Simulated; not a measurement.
# Eu2Cl4, PBE: a self-consistent calculation at fixed positions

Program: an electronic-structure code (development build), plane waves with its own PAW datasets. The cell is a known structure type with other elements put in, at an estimated volume. It was generated, and needn't be a real material.

## Input

Lengths are in Å, energies in eV and positions fractional. Keys for the starting density, mixing and convergence are left out.

```yaml
crystal:
  lattice:
    - [3.45178887, 3.45178887, 0.0]
    - [-3.45178887, 3.45178887, 0.0]
    - [0.0, 0.0, 6.90357774]
  atoms:
    - { symbol: Eu, position: [0.0, 0.0, 0.0], spin: 7.0 }
    - { symbol: Eu, position: [0.5, 0.5, 0.5], spin: 7.0 }
    - { symbol: Cl, position: [0.5, 0.0, 0.25] }
    - { symbol: Cl, position: [0.0, 0.5, 0.75] }
    - { symbol: Cl, position: [0.5, 0.0, 0.75] }
    - { symbol: Cl, position: [0.0, 0.5, 0.25] }
kpoints:
  mp_grid: { grid: [4, 4, 3], shift: [0.5, 0.5, 0.0] }
magnetization:
  spin_polarized: true
scf:
  occupations: { method: fermi_dirac, width: 0.0107 }
hamiltonian:
  pseudopotentials: { kind: paw }
  xc: pbe
basis:
  ecutwfc: 420
```

## Result

- Free energy: -21865.2482 eV per cell, -3644.2080 eV per atom (its zero depends on the PAW datasets)
- Energy extrapolated to zero smearing: -21865.2482 eV per cell
- Valence electrons: 62
- k-points at the start of the run: 6
- Spin: collinear
- Total spin moment of the cell: about 14.0 μB

Electrons near each atom are the smooth valence density's integral over a sphere (radii in Å: Eu 1.40, Cl 1.28). The spheres may overlap, only waves up to 11 Å⁻¹ are summed, and the values aren't ionic charges. The spin moments are the program's own, from other spheres that don't overlap.

| Atom | Electrons | Spin moment, μB |
|---|---|---|
| Eu 1 | 14.78 | 6.87 |
| Eu 2 | 14.78 | 6.87 |
| Cl 3 | 6.27 | -0.01 |
| Cl 4 | 6.27 | -0.01 |
| Cl 5 | 6.27 | -0.01 |
| Cl 6 | 6.27 | -0.01 |

Long-wave Fourier components of the smooth valence density, as the integral over the cell of the density times exp(-iG·r), in electrons:

| h k l | d, Å | Re | Im |
|---|---|---|---|
| 1 0 1 | 3.986 | 23.9 | 0.00 |
| 1 0 -1 | 3.986 | 23.9 | 0.00 |
| 0 1 1 | 3.986 | 23.9 | 0.00 |
| 0 1 -1 | 3.986 | 23.9 | 0.00 |
| 1 -1 0 | 3.452 | 4.89 | 0.00 |
| 0 0 2 | 3.452 | 4.89 | 0.00 |
| 1 1 0 | 3.452 | 4.89 | 0.00 |
| 1 -1 2 | 2.441 | 25.8 | 0.00 |
| 1 -1 -2 | 2.441 | 25.8 | 0.00 |
| 2 0 0 | 2.441 | 25.8 | 0.00 |
| 0 2 0 | 2.441 | 25.8 | 0.00 |
| 1 1 2 | 2.441 | 25.8 | 0.00 |
| 1 1 -2 | 2.441 | 25.8 | 0.00 |
| 0 1 3 | 2.082 | 13.0 | 0.00 |

This state isn't known to be the ground state.
